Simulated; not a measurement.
# Zn2P2Yb, PBE +U: a self-consistent calculation at fixed positions

Program: an electronic-structure code (development build), plane waves with its own PAW datasets. The cell is a slab in vacuum. It was generated, and needn't be a real material.

## Input

Lengths are in Å, energies in eV and positions fractional. Keys for the starting density, mixing and convergence are left out.

```yaml
crystal:
  lattice:
    - [9.958394, 0.0, 0.0]
    - [0.022135, 4.108483, 0.0]
    - [0.0, 0.0, 18.99109373]
  atoms:
    - { symbol: Zn, position: [0.458472, 0.878422, 0.49620212], spin: 2.2 }
    - { symbol: Zn, position: [0.653189, 0.356822, 0.44757822], spin: 2.2 }
    - { symbol: P, position: [0.87969, 0.41667, 0.51784067], spin: 2.2 }
    - { symbol: P, position: [0.498473, 0.341883, 0.55242178], spin: 2.2 }
    - { symbol: Yb, position: [0.17676, 0.350832, 0.53682452], spin: 2.2 }
kpoints:
  mp_grid: { grid: [2, 5, 1], shift: [0.0, 0.0, 0.0] }
magnetization:
  spin_polarized: true
scf:
  occupations: { method: fermi_dirac }
  lower_state_search: "off"
hamiltonian:
  pseudopotentials: { kind: paw }
  xc: pbe
  hubbard:
    projectors: all-electron-ortho-atomic
    sites: [{ species: Yb, l: f, u_eff: 2.61 }]
efield:
  axis: 3
  dipole_correction: true
  amplitude: -0.11
basis:
  ecutwfc: 420
```

## Result

- Free energy: -21940.3435 eV per cell, -4388.0687 eV per atom (its zero depends on the PAW datasets)
- Valence electrons: 58
- Spin: collinear
- Total spin moment of the cell: about 0.6 μB

Electrons near each atom are the smooth valence density's integral over a sphere (radii in Å: Zn 1.40, P 1.39, Yb 1.40). The spheres may overlap, only waves up to 11 Å⁻¹ are summed, and the values aren't ionic charges. The spin moments are the program's own, from other spheres that don't overlap.

| Atom | Electrons | Spin moment, μB |
|---|---|---|
| Zn 1 | 11.22 | 0.00 |
| Zn 2 | 10.93 | -0.02 |
| P 3 | 3.96 | 0.39 |
| P 4 | 4.38 | -0.01 |
| Yb 5 | 21.95 | 0.01 |

Eigenvalues of the Hubbard occupation matrices (spin up; spin down):

- Yb 5 4f: 0.99 0.99 1.00 1.00 1.00 1.00 1.00; 0.99 0.99 0.99 1.00 1.00 1.00 1.00

Long-wave Fourier components of the smooth valence density, as its integral over the cell times exp(-iG·r), in electrons:

| h k l | d, Å | Re | Im |
|---|---|---|---|
| 0 0 1 | 18.991 | -55.6 | 3.48 |
| 1 0 0 | 9.958 | -8.72 | -10.7 |
| 0 0 2 | 9.495 | 49.0 | -6.48 |
| 1 0 1 | 8.819 | 15.5 | 14.1 |
| 1 0 -1 | 8.819 | 1.13 | 7.13 |
| 1 0 2 | 6.872 | -20.6 | -17.1 |
| 1 0 -2 | 6.872 | 6.21 | -3.73 |
| 0 0 3 | 6.330 | -39.4 | 8.70 |
| 1 0 3 | 5.342 | 23.8 | 19.3 |
| 1 0 -3 | 5.342 | -12.2 | 0.66 |
| 2 0 0 | 4.979 | -3.11 | -16.8 |
| 2 0 1 | 4.816 | 3.10 | 15.1 |
| 2 0 -1 | 4.816 | 2.56 | 16.6 |
| 0 0 4 | 4.748 | 28.7 | -10.1 |

This state isn't known to be the ground state.
